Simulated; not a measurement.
# Cr2Cl2O2, PBE +U with spin-orbit coupling: a self-consistent calculation at fixed positions

Program: an electronic-structure code (development build), plane waves with its own PAW datasets. The cell is a known structure type with other elements put in, at an estimated volume. It was generated, and needn't be a real material.

## Input

Lengths are in Å, energies in eV and positions fractional. Keys for the starting density, mixing and convergence are left out.

```yaml
crystal:
  lattice:
    - [3.75916324, 0.0, 0.0]
    - [0.0, 3.2818086, 0.0]
    - [0.0, 0.0, 7.86639715]
  atoms:
    - { symbol: Cr, position: [0.0, 0.5, 0.1148], spin: 3, spin_axis: [0.0, 0.0, 1.0] }
    - { symbol: Cr, position: [0.5, 0.0, 0.8852], spin: 3, spin_axis: [0.0, 0.0, 1.0] }
    - { symbol: Cl, position: [0.0, 0.0, 0.3279] }
    - { symbol: Cl, position: [0.5, 0.5, 0.6721] }
    - { symbol: O, position: [0.0, 0.0, 0.9542] }
    - { symbol: O, position: [0.5, 0.5, 0.0458] }
kpoints:
  mp_grid: { grid: [5, 6, 3], shift: [0.0, 0.0, 0.0] }
magnetization:
  noncollinear: true
  spin_orbit: true
scf:
  occupations: { method: fermi_dirac, width: 0.0505 }
hamiltonian:
  pseudopotentials: { kind: paw_fr }
  xc: pbe
  hubbard:
    projectors: all-electron-ortho-atomic
    sites: [{ species: Cr, l: d, u: 3.97, j: 0.95 }]
basis:
  ecutwfc: 420
```

## Result

- Free energy: -10051.2313 eV per cell, -1675.2052 eV per atom (its zero depends on the PAW datasets)
- Energy extrapolated to zero smearing: -10051.2313 eV per cell
- Valence electrons: 54
- k-points at the start of the run: 24
- Spin: spinor wavefunctions
- Total spin moment of the cell: about (0.0, 0.0, 6.0) μB

Electrons near each atom are the smooth valence density's integral over a sphere (radii in Å: Cr 1.40, Cl 1.28, O 0.95). The spheres may overlap, only waves up to 11 Å⁻¹ are summed, and the values aren't ionic charges. The spin moments are the program's own, under a smooth weight round each atom that overlaps its neighbours', so an atom can show some of a neighbour's spin and they needn't add up to the total.

| Atom | Electrons | Spin moment (x, y, z), μB |
|---|---|---|
| Cr 1 | 13.73 | 0.00, 0.00, 2.60 |
| Cr 2 | 13.73 | 0.00, 0.00, 2.60 |
| Cl 3 | 6.28 | 0.00, 0.00, 0.07 |
| Cl 4 | 6.28 | 0.00, 0.00, 0.07 |
| O 5 | 5.77 | 0.00, 0.00, 0.46 |
| O 6 | 5.77 | 0.00, 0.00, 0.46 |

Eigenvalues of the Hubbard occupation matrices (spin and orbital together):

- Cr 1 3d: 0.07 0.07 0.09 0.25 0.26 0.32 0.33 0.98 0.99 0.99
- Cr 2 3d: 0.07 0.07 0.09 0.25 0.26 0.32 0.33 0.98 0.99 0.99

Long-wave Fourier components of the smooth valence density, as its integral over the cell times exp(-iG·r), in electrons:

| h k l | d, Å | Re | Im |
|---|---|---|---|
| 0 0 1 | 7.866 | 24.5 | 0.00 |
| 0 0 2 | 3.933 | 5.96 | 0.00 |
| 1 0 1 | 3.392 | 0.00 | -17.6 |
| 1 0 -1 | 3.392 | 0.00 | 17.6 |
| 0 1 1 | 3.029 | 0.00 | 8.50 |
| 0 1 -1 | 3.029 | 0.00 | -8.50 |
| 1 0 2 | 2.718 | 0.00 | -7.78 |
| 1 0 -2 | 2.718 | 0.00 | 7.78 |
| 0 0 3 | 2.622 | 1.48 | 0.00 |
| 0 1 2 | 2.520 | 0.00 | 24.9 |
| 0 1 -2 | 2.520 | 0.00 | -24.9 |
| 1 1 0 | 2.472 | -3.38 | 0.00 |
| 1 -1 0 | 2.472 | -3.38 | 0.00 |
| 1 1 1 | 2.358 | -6.62 | 0.00 |

This state isn't known to be the ground state.
